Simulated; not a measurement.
# Se2W4, r2SCAN +U with spin-orbit coupling: a self-consistent calculation at fixed positions

Program: an electronic-structure code (development build), plane waves with its own PAW datasets. The cell is a known structure type with other elements put in, then strained and with its atoms displaced. It was generated, and needn't be a real material.

## Input

Lengths are in Å, energies in eV and positions fractional. Keys for the starting density, mixing and convergence are left out.

```yaml
crystal:
  lattice:
    - [5.028605, 0.019463, 0.034839]
    - [-2.497447, 4.325922, -0.060724]
    - [0.047109, -0.067613, 6.733029]
  atoms:
    - { symbol: Se, position: [0.302075, 0.66785, 0.324239] }
    - { symbol: Se, position: [0.712528, 0.364431, 0.762397] }
    - { symbol: W, position: [0.034614, 0.996959, 0.971378], spin: 1, spin_axis: [0.007, -0.01004, 0.99993] }
    - { symbol: W, position: [0.024253, 0.024596, 0.469121], spin: 1, spin_axis: [0.007, -0.01004, 0.99993] }
    - { symbol: W, position: [0.67831, 0.323622, 0.231857], spin: 1, spin_axis: [0.007, -0.01004, 0.99993] }
    - { symbol: W, position: [0.333122, 0.657873, 0.755419], spin: 1, spin_axis: [0.007, -0.01004, 0.99993] }
kpoints:
  mp_grid: { grid: [4, 4, 3], shift: [0.5, 0.5, 0.5] }
magnetization:
  noncollinear: true
  spin_orbit: true
scf:
  occupations: { method: fermi_dirac }
hamiltonian:
  pseudopotentials: { kind: paw_fr }
  xc: r2scan
  hubbard:
    projectors: all-electron-ortho-atomic
    sites: [{ species: W, l: d, u: 4.23, j: 0.47 }]
basis:
  ecutwfc: 500
```

## Result

- Free energy: -52419.9713 eV per cell, -8736.6619 eV per atom (its zero depends on the PAW datasets)
- Energy extrapolated to zero smearing: -52419.9389 eV per cell
- Valence electrons: 88
- k-points at the start of the run: 48
- Spin: spinor wavefunctions
- Total spin moment of the cell: about (0.0, 0.0, -0.6) μB

Electrons near each atom are the smooth valence density's integral over a sphere (radii in Å: Se 1.40, W 1.40). The spheres may overlap, only waves up to 11 Å⁻¹ are summed, and the values aren't ionic charges. The spin moments are the program's own, under a smooth weight round each atom that overlaps its neighbours', so an atom can show some of a neighbour's spin and they needn't add up to the total.

| Atom | Electrons | Spin moment (x, y, z), μB |
|---|---|---|
| Se 1 | 14.95 | 0.00, 0.00, -0.06 |
| Se 2 | 14.93 | 0.00, 0.00, -0.11 |
| W 3 | 12.07 | -0.02, 0.02, -2.55 |
| W 4 | 11.99 | -0.01, 0.03, -2.48 |
| W 5 | 12.04 | 0.02, -0.03, 2.52 |
| W 6 | 12.03 | 0.01, -0.02, 2.36 |

Eigenvalues of the Hubbard occupation matrices (spin and orbital together):

- W 3 5d: 0.04 0.04 0.05 0.10 0.11 0.83 0.91 0.93 0.94 0.95
- W 4 5d: 0.04 0.05 0.07 0.11 0.12 0.69 0.91 0.94 0.95 0.96
- W 5 5d: 0.05 0.06 0.07 0.08 0.10 0.82 0.88 0.91 0.94 0.95
- W 6 5d: 0.06 0.08 0.08 0.11 0.14 0.70 0.85 0.89 0.95 0.96

Long-wave Fourier components of the smooth valence density, as its integral over the cell times exp(-iG·r), in electrons:

| h k l | d, Å | Re | Im |
|---|---|---|---|
| 0 0 1 | 6.731 | -3.57 | 1.40 |
| 1 0 0 | 4.365 | 3.14 | -3.04 |
| 0 1 0 | 4.335 | -5.10 | -0.46 |
| 1 -1 0 | 4.335 | -7.14 | -2.27 |
| 1 -1 1 | 3.682 | 5.63 | -6.01 |
| 0 1 -1 | 3.678 | -1.26 | -0.90 |
| 1 0 1 | 3.666 | -5.33 | 6.11 |
| 1 0 -1 | 3.659 | 7.22 | 6.20 |
| 0 1 1 | 3.612 | 4.61 | -8.21 |
| 1 -1 -1 | 3.608 | -1.39 | -8.75 |
| 0 0 2 | 3.366 | -19.2 | 15.9 |
| 1 -1 2 | 2.687 | 22.6 | 0.50 |
| 0 1 -2 | 2.685 | 34.9 | 1.61 |
| 1 0 2 | 2.668 | 30.3 | -4.16 |

This state isn't known to be the ground state.
